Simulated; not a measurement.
# Bi2Al4O8, a composed functional: a self-consistent calculation at fixed positions

Program: an electronic-structure code (development build), plane waves with its own PAW datasets. The cell is a known structure type with other elements put in, then strained and with its atoms displaced. It was generated, and needn't be a real material.

## Input

Lengths are in Å, energies in eV and positions fractional. Keys for the starting density, mixing and convergence are left out.

```yaml
crystal:
  lattice:
    - [-8.412924, 0.016242, 0.025988]
    - [-0.015578, 0.004726, 5.044769]
    - [-0.016655, 4.601907, 2.526688]
  atoms:
    - { symbol: Bi, position: [0.751659, 0.982883, 0.053573] }
    - { symbol: Bi, position: [0.237638, 0.032137, 0.923147] }
    - { symbol: Al, position: [0.941486, 0.389093, 0.339041] }
    - { symbol: Al, position: [0.067349, 0.693216, 0.673297] }
    - { symbol: Al, position: [0.553115, 0.36166, 0.350451] }
    - { symbol: Al, position: [0.446002, 0.715357, 0.657655] }
    - { symbol: O, position: [0.942883, 0.001564, 0.37779] }
    - { symbol: O, position: [0.047206, 0.395356, 0.619191] }
    - { symbol: O, position: [0.554506, 0.994103, 0.380551] }
    - { symbol: O, position: [0.45113, 0.39328, 0.619] }
    - { symbol: O, position: [0.992177, 0.637808, 0.989504] }
    - { symbol: O, position: [0.498554, 0.624095, 0.99992] }
    - { symbol: O, position: [0.749716, 0.468002, 0.377885] }
    - { symbol: O, position: [0.242354, 0.834646, 0.640189] }
kpoints:
  mp_grid: { grid: [2, 4, 4], shift: [0.5, 0.0, 0.0] }
magnetization:
  spin_polarized: false
scf:
  occupations: { method: gaussian, width: 0.1307 }
  lower_state_search: "off"
hamiltonian:
  pseudopotentials: { kind: paw }
  xc: { exchange: rpbe, correlation: lyp }
basis:
  ecutwfc: 420
```

## Result

- Free energy: -31527.2363 eV per cell, -2251.9455 eV per atom (its zero depends on the PAW datasets)
- Energy extrapolated to zero smearing: -31527.2152 eV per cell
- Valence electrons: 90
- k-points at the start of the run: 16
- Spin: not polarised

Electrons near each atom are the smooth valence density's integral over a sphere (radii in Å: Bi 1.40, Al 1.40, O 0.95). The spheres may overlap, only waves up to 11 Å⁻¹ are summed, and the values aren't ionic charges.

| Atom | Electrons |
|---|---|
| Bi 1 | 12.59 |
| Bi 2 | 12.70 |
| Al 3 | 4.67 |
| Al 4 | 5.38 |
| Al 5 | 4.56 |
| Al 6 | 4.80 |
| O 7 | 5.75 |
| O 8 | 5.90 |
| O 9 | 5.86 |
| O 10 | 5.87 |
| O 11 | 5.90 |
| O 12 | 5.87 |
| O 13 | 5.88 |
| O 14 | 5.95 |

Long-wave Fourier components of the smooth valence density, as its integral over the cell times exp(-iG·r), in electrons:

| h k l | d, Å | Re | Im |
|---|---|---|---|
| 1 0 0 | 8.413 | 1.33 | 0.72 |
| 0 0 1 | 4.599 | 4.85 | 2.24 |
| 0 1 1 | 4.427 | 11.5 | 3.93 |
| 0 1 0 | 4.420 | 10.8 | 4.63 |
| 2 0 0 | 4.206 | -0.27 | -1.13 |
| 1 0 1 | 4.042 | 22.2 | 0.81 |
| 1 0 -1 | 4.029 | -20.5 | -0.82 |
| 1 1 1 | 3.929 | 1.37 | 2.94 |
| 1 1 0 | 3.918 | 2.66 | -1.66 |
| 1 -1 0 | 3.907 | -0.55 | -2.19 |
| 1 -1 -1 | 3.906 | 0.03 | 2.43 |
| 2 0 1 | 3.110 | -9.66 | -0.98 |
| 2 0 -1 | 3.098 | -11.8 | 0.55 |
| 2 1 1 | 3.060 | -18.3 | -3.28 |

This state isn't known to be the ground state.
